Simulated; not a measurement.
# Ce8C4, r2SCAN: a self-consistent calculation at fixed positions

Program: an electronic-structure code (development build), plane waves with its own PAW datasets. The cell is a known structure type with other elements put in, at an estimated volume. It was generated, and needn't be a real material.

## Input

Lengths are in Å, energies in eV and positions fractional. Keys for the starting density, mixing and convergence are left out.

```yaml
crystal:
  lattice:
    - [5.905165, 0.0, 0.0]
    - [0.0, 7.419574, 0.0]
    - [0.0, 0.0, 6.494389]
  atoms:
    - { symbol: Ce, position: [0.25, 0.134, 0.088] }
    - { symbol: Ce, position: [0.25, 0.366, 0.588] }
    - { symbol: Ce, position: [0.75, 0.366, 0.912] }
    - { symbol: Ce, position: [0.75, 0.134, 0.412] }
    - { symbol: Ce, position: [0.75, 0.866, 0.912] }
    - { symbol: Ce, position: [0.75, 0.634, 0.412] }
    - { symbol: Ce, position: [0.25, 0.634, 0.088] }
    - { symbol: Ce, position: [0.25, 0.866, 0.588] }
    - { symbol: C, position: [0.0, 0.375, 0.25] }
    - { symbol: C, position: [0.5, 0.125, 0.75] }
    - { symbol: C, position: [0.0, 0.625, 0.75] }
    - { symbol: C, position: [0.5, 0.875, 0.25] }
kpoints:
  mp_grid: { grid: [3, 3, 3], shift: [0.0, 0.0, 0.5] }
magnetization:
  spin_polarized: false
scf:
  occupations: { method: fermi_dirac }
  lower_state_search: standard
hamiltonian:
  pseudopotentials: { kind: paw }
  xc: r2scan
basis:
  ecutwfc: 500
```

## Result

- Free energy: -53725.1934 eV per cell, -4477.0994 eV per atom (its zero depends on the PAW datasets)
- Energy extrapolated to zero smearing: -53724.6558 eV per cell
- Valence electrons: 112
- k-points at the start of the run: 8
- Spin: not polarised

Electrons near each atom are the smooth valence density's integral over a sphere (radii in Å: Ce 1.40, C 1.06). The spheres may overlap, only waves up to 11 Å⁻¹ are summed, and the values aren't ionic charges.

| Atom | Electrons |
|---|---|
| Ce 1 | 9.36 |
| Ce 2 | 9.36 |
| Ce 3 | 9.36 |
| Ce 4 | 9.36 |
| Ce 5 | 9.36 |
| Ce 6 | 9.36 |
| Ce 7 | 9.36 |
| Ce 8 | 9.36 |
| C 9 | 3.63 |
| C 10 | 3.63 |
| C 11 | 3.63 |
| C 12 | 3.63 |

Long-wave Fourier components of the smooth valence density, as its integral over the cell times exp(-iG·r), in electrons:

| h k l | d, Å | Re | Im |
|---|---|---|---|
| 1 1 0 | 4.620 | -9.50 | 0.00 |
| 1 -1 0 | 4.620 | -9.50 | 0.00 |
| 1 1 1 | 3.765 | -8.59 | 0.00 |
| 1 1 -1 | 3.765 | 8.59 | 0.00 |
| 1 -1 1 | 3.765 | 8.59 | 0.00 |
| 1 -1 -1 | 3.765 | -8.59 | 0.00 |
| 0 2 0 | 3.710 | -5.50 | 0.00 |
| 0 0 2 | 3.247 | 7.62 | 0.00 |
| 0 2 1 | 3.221 | -10.3 | 0.00 |
| 0 2 -1 | 3.221 | 10.3 | 0.00 |
| 2 0 0 | 2.953 | -25.3 | 0.00 |
| 1 0 2 | 2.845 | -29.5 | 0.00 |
| 1 0 -2 | 2.845 | 29.5 | 0.00 |
| 1 2 1 | 2.828 | -27.5 | 0.00 |

This state isn't known to be the ground state.
